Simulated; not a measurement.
# DySn6Nb6, a composed functional: a self-consistent calculation at fixed positions

Program: an electronic-structure code (development build), plane waves with its own PAW datasets. The cell is a known structure type with other elements put in, then strained and with its atoms displaced. It was generated, and needn't be a real material.

## Input

Lengths are in Å, energies in eV and positions fractional. Keys for the starting density, mixing and convergence are left out.

```yaml
crystal:
  lattice:
    - [5.666141, 0.001604, 0.005823]
    - [-2.831681, 4.904254, 0.00012]
    - [0.009635, 0.005793, 9.379152]
  atoms:
    - { symbol: Dy, position: [0.988977, 0.972464, 0.003462] }
    - { symbol: Sn, position: [0.330708, 0.65534, 0.504626] }
    - { symbol: Sn, position: [0.659634, 0.361657, 0.508565] }
    - { symbol: Sn, position: [0.35294, 0.690307, 0.004017] }
    - { symbol: Sn, position: [0.646501, 0.296349, 0.999799] }
    - { symbol: Sn, position: [0.012793, 0.999317, 0.343734] }
    - { symbol: Sn, position: [0.013307, 0.010672, 0.682628] }
    - { symbol: Nb, position: [0.958023, 0.474821, 0.255004] }
    - { symbol: Nb, position: [0.493411, 0.973324, 0.248998] }
    - { symbol: Nb, position: [0.530675, 0.515208, 0.243934] }
    - { symbol: Nb, position: [0.476688, 0.980528, 0.743385] }
    - { symbol: Nb, position: [0.003964, 0.503142, 0.751023] }
    - { symbol: Nb, position: [0.479858, 0.479089, 0.743558] }
kpoints:
  mp_grid: { grid: [4, 4, 2], shift: [0.5, 0.0, 0.0] }
magnetization:
  spin_polarized: false
scf:
  occupations: { method: gaussian, width: 0.201 }
  lower_state_search: standard
hamiltonian:
  pseudopotentials: { kind: paw }
  xc: { exchange: r2scan, correlation: pbe }
basis:
  ecutwfc: 500
```

## Result

- Free energy: -74222.4677 eV per cell, -5709.4206 eV per atom (its zero depends on the PAW datasets)
- Energy extrapolated to zero smearing: -74222.3219 eV per cell
- Valence electrons: 182
- k-points at the start of the run: 16
- Spin: not polarised

Electrons near each atom are the smooth valence density's integral over a sphere (radii in Å: Dy 1.40, Sn 1.40, Nb 1.40). The spheres may overlap, only waves up to 11 Å⁻¹ are summed, and the values aren't ionic charges.

| Atom | Electrons |
|---|---|
| Dy 1 | 17.82 |
| Sn 2 | 12.52 |
| Sn 3 | 12.54 |
| Sn 4 | 12.60 |
| Sn 5 | 12.58 |
| Sn 6 | 12.40 |
| Sn 7 | 12.52 |
| Nb 8 | 11.52 |
| Nb 9 | 11.52 |
| Nb 10 | 11.56 |
| Nb 11 | 11.56 |
| Nb 12 | 11.51 |
| Nb 13 | 11.59 |

Long-wave Fourier components of the smooth valence density, as its integral over the cell times exp(-iG·r), in electrons:

| h k l | d, Å | Re | Im |
|---|---|---|---|
| 0 0 1 | 9.379 | 5.44 | 1.42 |
| 1 0 0 | 4.908 | -6.29 | 0.10 |
| 1 -1 0 | 4.905 | -2.10 | -4.04 |
| 0 1 0 | 4.905 | -2.26 | 3.71 |
| 0 0 2 | 4.690 | -10.5 | -2.92 |
| 1 0 1 | 4.353 | 9.96 | 2.84 |
| 1 -1 1 | 4.349 | 1.43 | 0.34 |
| 0 1 1 | 4.349 | 13.0 | 2.09 |
| 1 -1 -1 | 4.345 | 2.68 | -0.22 |
| 0 1 -1 | 4.344 | 8.81 | 2.06 |
| 1 0 -1 | 4.344 | -2.86 | 1.80 |
| 1 0 2 | 3.395 | -0.61 | 5.09 |
| 0 1 2 | 3.392 | 2.57 | 4.17 |
| 1 -1 2 | 3.392 | 3.19 | 0.29 |

This state isn't known to be the ground state.
